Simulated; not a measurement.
# V2Lu2, PBE +U with spin-orbit coupling: a self-consistent calculation at fixed positions

Program: an electronic-structure code (development build), plane waves with its own PAW datasets. The cell is a known structure type with other elements put in, at an estimated volume. It was generated, and needn't be a real material.

## Input

Lengths are in Å, energies in eV and positions fractional. Keys for the starting density, mixing and convergence are left out.

```yaml
crystal:
  lattice:
    - [3.32433868, 3.32433868, 0.0]
    - [3.32433868, -3.32433868, 0.0]
    - [0.0, 0.0, 3.32433868]
  atoms:
    - { symbol: V, position: [0.0, 0.5, 0.5], spin: 2, spin_axis: [-0.99747, 0.02443, -0.06681] }
    - { symbol: V, position: [0.5, 0.0, 0.5], spin: 2, spin_axis: [-0.99747, 0.02443, -0.06681] }
    - { symbol: Lu, position: [0.0, 0.0, 0.0] }
    - { symbol: Lu, position: [0.5, 0.5, 0.0] }
kpoints:
  mp_grid: { grid: [4, 4, 5], shift: [0.0, 0.0, 0.5] }
magnetization:
  noncollinear: true
  spin_orbit: true
scf:
  occupations: { method: fermi_dirac, width: 0.0478 }
hamiltonian:
  pseudopotentials: { kind: paw_fr }
  xc: pbe
  hubbard:
    projectors: all-electron-ortho-atomic
    sites: [{ species: V, l: d, u_eff: 5.57 }]
basis:
  ecutwfc: 420
```

## Result

- Free energy: -35315.3592 eV per cell, -8828.8398 eV per atom (its zero depends on the PAW datasets)
- Energy extrapolated to zero smearing: -35315.3529 eV per cell
- Valence electrons: 76
- k-points at the start of the run: 42
- Spin: spinor wavefunctions
- Total spin moment of the cell: about (-7.7, 0.0, 0.0) μB

Electrons near each atom are the smooth valence density's integral over a sphere (radii in Å: V 1.40, Lu 1.40). The spheres may overlap, only waves up to 11 Å⁻¹ are summed, and the values aren't ionic charges. The spin moments are the program's own, under a smooth weight round each atom that overlaps its neighbours', so an atom can show some of a neighbour's spin and they needn't add up to the total.

| Atom | Electrons | Spin moment (x, y, z), μB |
|---|---|---|
| V 1 | 12.19 | -2.64, -0.01, -0.01 |
| V 2 | 12.19 | -2.64, -0.01, -0.01 |
| Lu 3 | 23.20 | -0.22, 0.00, 0.00 |
| Lu 4 | 23.20 | -0.22, 0.00, 0.00 |

Eigenvalues of the Hubbard occupation matrices (spin and orbital together):

- V 1 3d: 0.02 0.03 0.03 0.08 0.09 0.39 0.40 0.91 0.91 0.92
- V 2 3d: 0.02 0.03 0.03 0.08 0.09 0.39 0.40 0.91 0.91 0.92

Long-wave Fourier components of the smooth valence density, as its integral over the cell times exp(-iG·r), in electrons:

| h k l | d, Å | Re | Im |
|---|---|---|---|
| 0 0 1 | 3.324 | 18.5 | 0.00 |
| 1 1 0 | 3.324 | 18.5 | 0.00 |
| 1 -1 0 | 3.324 | 18.5 | 0.00 |
| 0 2 0 | 2.351 | 42.7 | 0.00 |
| 1 1 1 | 2.351 | 42.6 | 0.00 |
| 1 1 -1 | 2.351 | 42.6 | 0.00 |
| 1 -1 1 | 2.351 | 42.6 | 0.00 |
| 1 -1 -1 | 2.351 | 42.6 | 0.00 |
| 2 0 0 | 2.351 | 42.7 | 0.00 |
| 0 2 1 | 1.919 | 13.1 | 0.00 |
| 0 2 -1 | 1.919 | 13.1 | 0.00 |
| 2 0 1 | 1.919 | 13.1 | 0.00 |
| 2 0 -1 | 1.919 | 13.1 | 0.00 |
| 0 0 2 | 1.662 | 29.1 | 0.00 |

This state isn't known to be the ground state.
